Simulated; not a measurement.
# Ag2Te4Ga2, ωPBEh: a self-consistent calculation at fixed positions

Program: an electronic-structure code (development build), plane waves with its own PAW datasets. The cell is strained, with displaced atoms. It was generated, and needn't be a real material.

## Input

Lengths are in Å, energies in eV and positions fractional. Keys for the starting density, mixing and convergence are left out.

```yaml
crystal:
  lattice:
    - [0.1095, 6.303936, 0.091774]
    - [6.320663, 0.1095, 0.101562]
    - [3.118656, 3.119585, -5.931274]
  atoms:
    - { symbol: Ag, position: [0.990159, 0.016717, 0.984656] }
    - { symbol: Ag, position: [0.750321, 0.252471, 0.496169] }
    - { symbol: Te, position: [0.38402, 0.370733, 0.744054] }
    - { symbol: Te, position: [0.627409, 0.118361, 0.28401] }
    - { symbol: Te, position: [0.885085, 0.858054, 0.761301] }
    - { symbol: Te, position: [0.147266, 0.627384, 0.245639] }
    - { symbol: Ga, position: [0.498585, 0.514231, 0.991153] }
    - { symbol: Ga, position: [0.256043, 0.722221, 0.505895] }
kpoints:
  mp_grid: { grid: [2, 2, 2], shift: [0, 0, 0] }
magnetization:
  spin_polarized: false
scf:
  occupations: { method: gaussian, width: 0.0403 }
hamiltonian:
  pseudopotentials: { kind: paw }
  xc: wpbeh
basis:
  ecutwfc: 420
```

## Result

The hybrid ran on the mesh above. Its free energy and density were then corrected to a 3×3×3 mesh, by adding the change that a PBE run showed between the two meshes.

- Free energy: -50675.1377 eV per cell, -6334.3922 eV per atom (its zero depends on the PAW datasets)
- Valence electrons: 128
- k-points at the start of the run: 8
- Spin: not polarised

Electrons near each atom are the smooth valence density's integral over a sphere (radii in Å: Ag 1.40, Te 1.40, Ga 1.40). The spheres may overlap, only waves up to 11 Å⁻¹ are summed, and the values aren't ionic charges.

| Atom | Electrons |
|---|---|
| Ag 1 | 18.18 |
| Ag 2 | 18.29 |
| Te 3 | 14.23 |
| Te 4 | 14.19 |
| Te 5 | 14.19 |
| Te 6 | 14.21 |
| Ga 7 | 11.89 |
| Ga 8 | 11.96 |

Long-wave Fourier components of the smooth valence density, as the integral over the cell of the density times exp(-iG·r), in electrons:

| h k l | d, Å | Re | Im |
|---|---|---|---|
| 0 0 1 | 6.024 | -2.15 | 2.52 |
| 0 1 0 | 5.667 | 2.83 | -5.03 |
| 1 0 0 | 5.648 | 3.71 | 5.16 |
| 0 1 1 | 5.523 | 5.36 | 7.80 |
| 1 0 1 | 5.519 | 8.43 | -3.67 |
| 1 1 1 | 4.538 | -0.26 | -4.21 |
| 1 -1 0 | 4.386 | -0.12 | 4.77 |
| 1 1 0 | 3.701 | 49.8 | 43.6 |
| 1 1 2 | 3.552 | 41.8 | -38.5 |
| 1 -1 1 | 3.549 | 53.7 | 45.3 |
| 1 -1 -1 | 3.542 | 45.2 | -42.8 |
| 0 1 -1 | 3.438 | 5.47 | 6.49 |
| 1 0 -1 | 3.430 | 7.40 | -6.14 |
| 1 0 2 | 3.344 | -2.55 | 6.42 |

This state isn't known to be the ground state.
